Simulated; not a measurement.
# KAs4O6Br, r2SCAN: a self-consistent calculation at fixed positions

Program: an electronic-structure code (development build), plane waves with its own PAW datasets. The cell is a slab in vacuum. It was generated, and needn't be a real material.

## Input

Lengths are in Å, energies in eV and positions fractional. Keys for the starting density, mixing and convergence are left out.

```yaml
crystal:
  lattice:
    - [5.205213, 0.0, 0.0]
    - [-2.589417, 4.506137, 0.0]
    - [0.0, 0.0, 18.242015]
  atoms:
    - { symbol: K, position: [0.979483, 0.943459, 0.286034] }
    - { symbol: As, position: [0.386848, 0.711903, 0.152126] }
    - { symbol: As, position: [0.655742, 0.300357, 0.151423] }
    - { symbol: As, position: [0.324009, 0.649854, 0.434871] }
    - { symbol: As, position: [0.697009, 0.345988, 0.430715] }
    - { symbol: O, position: [0.516362, 0.033393, 0.200321] }
    - { symbol: O, position: [0.546742, 0.493019, 0.213214] }
    - { symbol: O, position: [0.97838, 0.522986, 0.20624] }
    - { symbol: O, position: [0.957751, 0.47599, 0.371122] }
    - { symbol: O, position: [0.503389, 0.478457, 0.389627] }
    - { symbol: O, position: [0.437031, 0.98226, 0.378707] }
    - { symbol: Br, position: [0.005842, 0.008634, 0.054252] }
kpoints:
  mp_grid: { grid: [4, 4, 1], shift: [0.5, 0.5, 0.0] }
magnetization:
  spin_polarized: false
scf:
  occupations: { method: fermi_dirac }
  lower_state_search: "off"
hamiltonian:
  pseudopotentials: { kind: paw }
  xc: r2scan
basis:
  ecutwfc: 500
```

## Result

- Free energy: -27199.7684 eV per cell, -2266.6474 eV per atom (its zero depends on the PAW datasets)
- Energy extrapolated to zero smearing: -27199.7064 eV per cell
- Valence electrons: 112
- k-points at the start of the run: 8
- Spin: not polarised

Electrons near each atom are the smooth valence density's integral over a sphere (radii in Å: K 1.40, As 1.40, O 0.95, Br 1.40). The spheres may overlap, only waves up to 11 Å⁻¹ are summed, and the values aren't ionic charges.

| Atom | Electrons |
|---|---|
| K 1 | 7.83 |
| As 2 | 14.52 |
| As 3 | 16.44 |
| As 4 | 14.68 |
| As 5 | 16.03 |
| O 6 | 6.24 |
| O 7 | 5.74 |
| O 8 | 5.71 |
| O 9 | 5.88 |
| O 10 | 5.94 |
| O 11 | 5.70 |
| Br 12 | 5.98 |

Long-wave Fourier components of the smooth valence density, as its integral over the cell times exp(-iG·r), in electrons:

| h k l | d, Å | Re | Im |
|---|---|---|---|
| 0 0 1 | 18.242 | -13.3 | -76.5 |
| 0 0 2 | 9.121 | -6.95 | 2.32 |
| 0 0 3 | 6.081 | -26.9 | -32.6 |
| 0 0 4 | 4.561 | -24.6 | 44.7 |
| 1 0 0 | 4.513 | -23.9 | 5.78 |
| 0 1 0 | 4.506 | -20.3 | 0.51 |
| 1 -1 0 | 4.502 | -24.9 | -6.03 |
| 1 0 1 | 4.381 | 10.4 | 18.1 |
| 1 0 -1 | 4.381 | -0.26 | -14.8 |
| 0 1 1 | 4.375 | 15.4 | 12.2 |
| 0 1 -1 | 4.375 | 13.7 | -12.4 |
| 1 -1 1 | 4.371 | 2.67 | 17.9 |
| 1 -1 -1 | 4.371 | 14.5 | -15.5 |
| 1 0 2 | 4.045 | 2.08 | 1.42 |

This state isn't known to be the ground state.
